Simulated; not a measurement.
# NaNbO3, r2SCAN: a self-consistent calculation at fixed positions

Program: an electronic-structure code (development build), plane waves with its own PAW datasets. The cell matches entry 1011064 of the Crystallography Open Database, at 1.015 times its volume per atom.

## Input

Lengths are in Å, energies in eV and positions fractional. Keys for the starting density, mixing and convergence are left out.

```yaml
crystal:
  lattice:
    - [3.92573267, 0.0, 0.0]
    - [0.0, 3.92573267, 0.0]
    - [0.0, 0.0, 3.92573267]
  atoms:
    - { symbol: Na, position: [0.0, 0.0, 0.0] }
    - { symbol: Nb, position: [0.5, 0.5, 0.5] }
    - { symbol: O, position: [0.5, 0.5, 0.0] }
    - { symbol: O, position: [0.0, 0.5, 0.5] }
    - { symbol: O, position: [0.5, 0.0, 0.5] }
kpoints:
  mp_grid: { grid: [5, 5, 5], shift: [0.0, 0.0, 0.0] }
magnetization:
  spin_polarized: false
scf:
  occupations: { method: fermi_dirac }
  lower_state_search: "off"
hamiltonian:
  pseudopotentials: { kind: paw }
  xc: r2scan
basis:
  ecutwfc: 500
```

## Result

- Free energy: -7763.7198 eV per cell, -1552.7440 eV per atom (its zero depends on the PAW datasets)
- Energy extrapolated to zero smearing: -7763.7198 eV per cell
- Valence electrons: 40
- k-points at the start of the run: 10
- Spin: not polarised

Electrons near each atom are the smooth valence density's integral over a sphere (radii in Å: Na 1.40, Nb 1.40, O 0.95). The spheres may overlap, only waves up to 11 Å⁻¹ are summed, and the values aren't ionic charges.

| Atom | Electrons |
|---|---|
| Na 1 | 8.21 |
| Nb 2 | 12.14 |
| O 3 | 5.82 |
| O 4 | 5.82 |
| O 5 | 5.82 |

Long-wave Fourier components of the smooth valence density, as its integral over the cell times exp(-iG·r), in electrons:

| h k l | d, Å | Re | Im |
|---|---|---|---|
| 0 0 1 | 3.926 | -6.20 | 0.00 |
| 0 1 0 | 3.926 | -6.20 | 0.00 |
| 1 0 0 | 3.926 | -6.20 | 0.00 |
| 0 1 1 | 2.776 | 8.13 | 0.00 |
| 0 1 -1 | 2.776 | 8.13 | 0.00 |
| 1 0 1 | 2.776 | 8.13 | 0.00 |
| 1 0 -1 | 2.776 | 8.13 | 0.00 |
| 1 1 0 | 2.776 | 8.13 | 0.00 |
| 1 -1 0 | 2.776 | 8.13 | 0.00 |
| 1 1 1 | 2.267 | 11.9 | 0.00 |
| 1 1 -1 | 2.267 | 11.9 | 0.00 |
| 1 -1 1 | 2.267 | 11.9 | 0.00 |
| 1 -1 -1 | 2.267 | 11.9 | 0.00 |
| 0 0 2 | 1.963 | 17.8 | 0.00 |

This state isn't known to be the ground state.
